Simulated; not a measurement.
# Sm4In2As4, r2SCAN +U: a self-consistent calculation at fixed positions

Program: an electronic-structure code (development build), plane waves with its own PAW datasets. The cell is a known structure type with other elements put in, then strained and with its atoms displaced. It was generated, and needn't be a real material.

## Input

Lengths are in Å, energies in eV and positions fractional. Keys for the starting density, mixing and convergence are left out.

```yaml
crystal:
  lattice:
    - [7.645645, 0.053949, 0.242556]
    - [0.053949, 7.353676, 0.054262]
    - [0.140113, 0.031345, 4.216981]
  atoms:
    - { symbol: Sm, position: [0.179745, 0.687103, 0.511518], spin: 5.0 }
    - { symbol: Sm, position: [0.321591, 0.160766, 0.479273], spin: 5.0 }
    - { symbol: Sm, position: [0.817706, 0.312037, 0.496493], spin: 5.0 }
    - { symbol: Sm, position: [0.672151, 0.826896, 0.499678], spin: 5.0 }
    - { symbol: In, position: [0.00773, 0.007335, 0.003734], spin: 0.0 }
    - { symbol: In, position: [0.493899, 0.502374, 0.011246], spin: 0.0 }
    - { symbol: As, position: [0.391192, 0.864309, 0.994864], spin: 0.0 }
    - { symbol: As, position: [0.125697, 0.371932, 0.997518], spin: 0.0 }
    - { symbol: As, position: [0.63544, 0.128478, 0.013579], spin: 0.0 }
    - { symbol: As, position: [0.877465, 0.614297, 0.992575], spin: 0.0 }
kpoints:
  mp_grid: { grid: [3, 3, 4], shift: [0.5, 0.5, 0.5] }
magnetization:
  spin_polarized: true
scf:
  occupations: { method: gaussian, width: 0.178 }
hamiltonian:
  pseudopotentials: { kind: paw }
  xc: r2scan
  hubbard:
    projectors: all-electron-ortho-atomic
    sites: [{ species: Sm, l: f, u_eff: 3.3 }]
basis:
  ecutwfc: 500
```

## Result

- Free energy: -63722.7508 eV per cell, -6372.2751 eV per atom (its zero depends on the PAW datasets)
- Energy extrapolated to zero smearing: -63722.6931 eV per cell
- Valence electrons: 150
- k-points at the start of the run: 18
- Spin: collinear
- Total spin moment of the cell: about 23.9 μB

Electrons near each atom are the smooth valence density's integral over a sphere (radii in Å: Sm 1.40, In 1.40, As 1.40). The spheres may overlap, only waves up to 11 Å⁻¹ are summed, and the values aren't ionic charges. The spin moments are the program's own, from other spheres that don't overlap.

| Atom | Electrons | Spin moment, μB |
|---|---|---|
| Sm 1 | 13.85 | 5.75 |
| Sm 2 | 13.87 | 5.80 |
| Sm 3 | 13.84 | 5.65 |
| Sm 4 | 13.84 | 5.69 |
| In 5 | 11.50 | -0.01 |
| In 6 | 11.49 | -0.01 |
| As 7 | 14.27 | -0.02 |
| As 8 | 14.20 | -0.02 |
| As 9 | 14.25 | -0.02 |
| As 10 | 14.17 | -0.02 |

Long-wave Fourier components of the smooth valence density, as its integral over the cell times exp(-iG·r), in electrons:

| h k l | d, Å | Re | Im |
|---|---|---|---|
| 1 0 0 | 7.633 | -1.12 | 0.30 |
| 0 1 0 | 7.353 | 1.93 | -0.30 |
| 1 1 0 | 5.332 | -12.1 | -2.97 |
| 1 -1 0 | 5.260 | -16.8 | 2.91 |
| 0 0 1 | 4.210 | 22.0 | -1.72 |
| 2 0 0 | 3.816 | -7.22 | -1.06 |
| 1 0 1 | 3.792 | 0.92 | 2.63 |
| 0 2 0 | 3.676 | -8.33 | -1.99 |
| 0 1 1 | 3.676 | -6.71 | -2.50 |
| 0 1 -1 | 3.631 | -0.21 | 0.43 |
| 1 0 -1 | 3.590 | 0.15 | -1.60 |
| 2 1 0 | 3.406 | -4.19 | 1.19 |
| 1 1 1 | 3.397 | 2.14 | -0.33 |
| 2 -1 0 | 3.369 | 2.97 | -5.43 |

This state isn't known to be the ground state. An open f shell has many self-consistent states, and a run often ends in a higher one.
